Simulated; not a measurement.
# Co3Se2Sn2, PBE: a self-consistent calculation at fixed positions

Program: an electronic-structure code (development build), plane waves with its own PAW datasets. The cell is a known structure type with other elements put in, at an estimated volume. It was generated, and needn't be a real material.

## Input

Lengths are in Å, energies in eV and positions fractional. Keys for the starting density, mixing and convergence are left out.

```yaml
crystal:
  lattice:
    - [2.72617, 4.721861, 0.0]
    - [-2.72617, 4.721861, 0.0]
    - [0.0, -3.147904, 4.453345]
  atoms:
    - { symbol: Co, position: [0.0, 0.0, 0.5] }
    - { symbol: Co, position: [0.5, 0.0, 0.5] }
    - { symbol: Co, position: [0.0, 0.5, 0.5] }
    - { symbol: Se, position: [0.283, 0.283, 0.849] }
    - { symbol: Se, position: [0.717, 0.717, 0.151] }
    - { symbol: Sn, position: [0.5, 0.5, 0.5] }
    - { symbol: Sn, position: [0.0, 0.0, 0.0] }
kpoints:
  mp_grid: { grid: [4, 4, 4], shift: [0.0, 0.0, 0.0] }
magnetization:
  spin_polarized: false
scf:
  occupations: { method: fermi_dirac }
  lower_state_search: "off"
hamiltonian:
  pseudopotentials: { kind: paw }
  xc: pbe
basis:
  ecutwfc: 420
```

## Result

- Free energy: -38366.2714 eV per cell, -5480.8959 eV per atom (its zero depends on the PAW datasets)
- Energy extrapolated to zero smearing: -38366.1905 eV per cell
- Valence electrons: 111
- k-points at the start of the run: 13
- Spin: not polarised

Electrons near each atom are the smooth valence density's integral over a sphere (radii in Å: Co 1.39, Se 1.40, Sn 1.40). The spheres may overlap, only waves up to 11 Å⁻¹ are summed, and the values aren't ionic charges.

| Atom | Electrons |
|---|---|
| Co 1 | 17.17 |
| Co 2 | 17.17 |
| Co 3 | 17.17 |
| Se 4 | 15.47 |
| Se 5 | 15.47 |
| Sn 6 | 12.26 |
| Sn 7 | 12.27 |

Long-wave Fourier components of the smooth valence density, as its integral over the cell times exp(-iG·r), in electrons:

| h k l | d, Å | Re | Im |
|---|---|---|---|
| 0 0 1 | 4.453 | -28.8 | 0.00 |
| 0 1 0 | 4.452 | 9.28 | 0.00 |
| 1 0 0 | 4.452 | 9.28 | 0.00 |
| 1 1 -1 | 4.452 | 9.28 | 0.00 |
| 1 1 0 | 3.856 | -17.3 | 0.00 |
| 0 1 -1 | 3.856 | -17.3 | 0.00 |
| 1 0 -1 | 3.856 | -17.3 | 0.00 |
| 0 1 1 | 2.727 | 16.6 | 0.00 |
| 1 0 1 | 2.727 | 16.6 | 0.00 |
| 1 1 -2 | 2.727 | 16.6 | 0.00 |
| 1 2 -1 | 2.726 | 23.2 | 0.00 |
| 2 1 -1 | 2.726 | 23.2 | 0.00 |
| 1 -1 0 | 2.726 | 23.2 | 0.00 |
| 0 1 -2 | 2.325 | -4.80 | 0.00 |

This state isn't known to be the ground state.
